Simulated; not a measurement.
# Lu2N2, PBE: a self-consistent calculation at fixed positions

Program: an electronic-structure code (development build), plane waves with its own PAW datasets. The cell is strained, with displaced atoms. It was generated, and needn't be a real material.

## Input

Lengths are in Å, energies in eV and positions fractional. Keys for the starting density, mixing and convergence are left out.

```yaml
crystal:
  lattice:
    - [-2.388068, -0.013146, 2.399127]
    - [2.382023, -0.003524, 2.393082]
    - [0.009621, 4.887658, -0.01667]
  atoms:
    - { symbol: Lu, position: [0.889875, 0.964353, 0.994498], spin: 0.25 }
    - { symbol: Lu, position: [0.465505, 0.580519, 0.483514], spin: 0.25 }
    - { symbol: "N", position: [0.995758, 0.040939, 0.496761], spin: 0.25 }
    - { symbol: "N", position: [0.55201, 0.495389, 0.992598], spin: 0.25 }
kpoints:
  mp_grid: { grid: [5, 5, 4], shift: [0.0, 0.5, 0.5] }
magnetization:
  spin_polarized: true
scf:
  occupations: { method: fermi_dirac, width: 0.0336 }
hamiltonian:
  pseudopotentials: { kind: paw }
  xc: pbe
basis:
  ecutwfc: 420
total_charge: -1.0
```

## Result

- Free energy: -30220.7301 eV per cell, -7555.1825 eV per atom (its zero depends on the PAW datasets)
- Energy extrapolated to zero smearing: -30220.7251 eV per cell
- Valence electrons: 61
- k-points at the start of the run: 50
- Spin: collinear, with every site's spin moment under 0.01 μB

Electrons near each atom are the smooth valence density's integral over a sphere (radii in Å: Lu 1.40, N 1.02). The spheres may overlap, only waves up to 11 Å⁻¹ are summed, and the values aren't ionic charges.

| Atom | Electrons |
|---|---|
| Lu 1 | 23.67 |
| Lu 2 | 23.34 |
| N 3 | 4.91 |
| N 4 | 5.06 |

Long-wave Fourier components of the smooth valence density, as its integral over the cell times exp(-iG·r), in electrons:

| h k l | d, Å | Re | Im |
|---|---|---|---|
| 0 0 1 | 4.888 | 0.09 | -1.36 |
| 1 0 0 | 3.385 | -3.62 | 9.17 |
| 0 1 0 | 3.377 | 1.77 | 11.9 |
| 1 0 -1 | 2.793 | 23.1 | 13.2 |
| 0 1 -1 | 2.781 | 23.2 | -5.37 |
| 0 1 1 | 2.775 | 24.6 | -1.72 |
| 1 0 1 | 2.773 | 21.5 | 16.9 |
| 0 0 2 | 2.444 | 35.4 | 4.52 |
| 1 1 0 | 2.396 | 28.5 | 6.03 |
| 1 -1 0 | 2.385 | 29.5 | 16.2 |
| 1 1 -1 | 2.157 | -3.92 | 15.3 |
| 1 -1 -1 | 2.147 | 1.22 | -3.69 |
| 1 1 1 | 2.146 | -5.38 | 13.3 |
| 1 -1 1 | 2.140 | 2.73 | -4.81 |

This state isn't known to be the ground state.
